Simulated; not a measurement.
# Ag2K2F8, a composed functional: a self-consistent calculation at fixed positions

Program: an electronic-structure code (development build), plane waves with its own PAW datasets. The cell matches entry 1509325 of the Crystallography Open Database, at 0.979 times its volume per atom.

## Input

Lengths are in Å, energies in eV and positions fractional. Keys for the starting density, mixing and convergence are left out.

```yaml
crystal:
  lattice:
    - [0.0, 5.858202, 0.0]
    - [5.858202, 0.0, 0.0]
    - [2.929101, 2.929101, -5.535505]
  atoms:
    - { symbol: Ag, position: [0.5, 0.0, 0.0] }
    - { symbol: Ag, position: [0.0, 0.5, 0.0] }
    - { symbol: K, position: [0.25, 0.25, 0.5] }
    - { symbol: K, position: [0.75, 0.75, 0.5] }
    - { symbol: F, position: [0.781, 0.281, 0.76] }
    - { symbol: F, position: [0.281, 0.459, 0.76] }
    - { symbol: F, position: [0.459, 0.959, 0.76] }
    - { symbol: F, position: [0.959, 0.781, 0.76] }
    - { symbol: F, position: [0.719, 0.541, 0.24] }
    - { symbol: F, position: [0.219, 0.719, 0.24] }
    - { symbol: F, position: [0.041, 0.219, 0.24] }
    - { symbol: F, position: [0.541, 0.041, 0.24] }
kpoints:
  mp_grid: { grid: [4, 4, 3], shift: [0.0, 0.0, 0.0] }
magnetization:
  spin_polarized: false
scf:
  occupations: { method: cold, width: 0.0507 }
  lower_state_search: "off"
hamiltonian:
  pseudopotentials: { kind: paw }
  xc: { exchange: r2scan, correlation: pbe }
basis:
  ecutwfc: 500
```

## Result

- Free energy: -24770.1477 eV per cell, -2064.1790 eV per atom (its zero depends on the PAW datasets)
- Energy extrapolated to zero smearing: -24770.1477 eV per cell
- Valence electrons: 112
- k-points at the start of the run: 17
- Spin: not polarised

Electrons near each atom are the smooth valence density's integral over a sphere (radii in Å: Ag 1.40, K 1.40, F 0.96). The spheres may overlap, only waves up to 11 Å⁻¹ are summed, and the values aren't ionic charges.

| Atom | Electrons |
|---|---|
| Ag 1 | 18.80 |
| Ag 2 | 18.80 |
| K 3 | 7.88 |
| K 4 | 7.88 |
| F 5 | 6.75 |
| F 6 | 6.75 |
| F 7 | 6.75 |
| F 8 | 6.75 |
| F 9 | 6.75 |
| F 10 | 6.75 |
| F 11 | 6.75 |
| F 12 | 6.75 |

Long-wave Fourier components of the smooth valence density, as its integral over the cell times exp(-iG·r), in electrons:

| h k l | d, Å | Re | Im |
|---|---|---|---|
| 0 0 1 | 5.535 | 21.3 | 0.00 |
| 1 1 1 | 4.142 | -30.8 | 0.00 |
| 1 -1 0 | 4.142 | -30.8 | 0.00 |
| 1 1 0 | 3.317 | -38.3 | 0.00 |
| 1 1 2 | 3.317 | -38.3 | 0.00 |
| 1 -1 1 | 3.317 | -38.3 | 0.00 |
| 1 -1 -1 | 3.317 | -38.3 | 0.00 |
| 0 2 1 | 2.929 | 15.4 | 0.00 |
| 2 0 1 | 2.929 | 15.4 | 0.00 |
| 0 0 2 | 2.768 | -8.87 | 0.00 |
| 0 2 0 | 2.589 | 12.1 | 0.00 |
| 0 2 2 | 2.589 | 12.1 | 0.00 |
| 2 0 0 | 2.589 | 12.1 | 0.00 |
| 2 0 2 | 2.589 | 12.1 | 0.00 |

This state isn't known to be the ground state.
